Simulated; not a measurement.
# ZrPt3I3Nb, a composed functional: a self-consistent calculation at fixed positions

Program: an electronic-structure code (development build), plane waves with its own PAW datasets. The cell is a stack of two films. It was generated, and needn't be a real material.

## Input

Lengths are in Å, energies in eV and positions fractional. Keys for the starting density, mixing and convergence are left out.

```yaml
crystal:
  lattice:
    - [5.55277, -0.001336, 0.020852]
    - [0.001128, -4.524381, -0.071613]
    - [0.032261, 0.131198, 8.253461]
  atoms:
    - { symbol: Zr, position: [0.931742, 0.606222, 0.095167] }
    - { symbol: Pt, position: [0.459949, 0.640024, 0.090012] }
    - { symbol: Pt, position: [0.170116, 0.14193, 0.252518] }
    - { symbol: Pt, position: [0.711488, 0.144576, 0.236316] }
    - { symbol: I, position: [0.220553, 0.905905, 0.81303] }
    - { symbol: I, position: [0.768543, 0.384169, 0.801167] }
    - { symbol: I, position: [0.274837, 0.39682, 0.526888] }
    - { symbol: Nb, position: [0.737674, 0.912745, 0.49468] }
kpoints:
  mp_grid: { grid: [3, 4, 2], shift: [0.5, 0.0, 0.0] }
magnetization:
  spin_polarized: false
scf:
  occupations: { method: gaussian, width: 0.0376 }
  lower_state_search: "off"
hamiltonian:
  pseudopotentials: { kind: paw }
  xc: { exchange: r2scan, correlation: pbe }
basis:
  ecutwfc: 500
```

## Result

- Free energy: -68942.6567 eV per cell, -8617.8321 eV per atom (its zero depends on the PAW datasets)
- Energy extrapolated to zero smearing: -68942.6549 eV per cell
- Valence electrons: 130
- k-points at the start of the run: 14
- Spin: not polarised

Electrons near each atom are the smooth valence density's integral over a sphere (radii in Å: Zr 1.40, Pt 1.40, I 1.40, Nb 1.40). The spheres may overlap, only waves up to 11 Å⁻¹ are summed, and the values aren't ionic charges.

| Atom | Electrons |
|---|---|
| Zr 1 | 9.95 |
| Pt 2 | 16.89 |
| Pt 3 | 16.99 |
| Pt 4 | 17.13 |
| I 5 | 15.13 |
| I 6 | 15.18 |
| I 7 | 15.11 |
| Nb 8 | 11.00 |

Long-wave Fourier components of the smooth valence density, as its integral over the cell times exp(-iG·r), in electrons:

| h k l | d, Å | Re | Im |
|---|---|---|---|
| 0 0 1 | 8.250 | 8.10 | -16.9 |
| 1 0 0 | 5.553 | -1.48 | -2.24 |
| 1 0 1 | 4.623 | 1.87 | 6.97 |
| 1 0 -1 | 4.590 | -5.19 | 0.91 |
| 0 1 0 | 4.523 | 0.64 | -10.7 |
| 0 0 2 | 4.125 | -16.9 | -8.41 |
| 0 1 -1 | 4.020 | 1.68 | 24.8 |
| 0 1 1 | 3.914 | -17.7 | 4.90 |
| 1 1 0 | 3.508 | 11.0 | -8.64 |
| 1 -1 0 | 3.506 | 1.75 | 4.76 |
| 1 0 2 | 3.324 | -11.3 | 3.03 |
| 1 0 -2 | 3.299 | -9.43 | -13.4 |
| 1 -1 1 | 3.261 | 6.04 | -27.7 |
| 1 1 -1 | 3.251 | 8.05 | -32.5 |

This state isn't known to be the ground state.
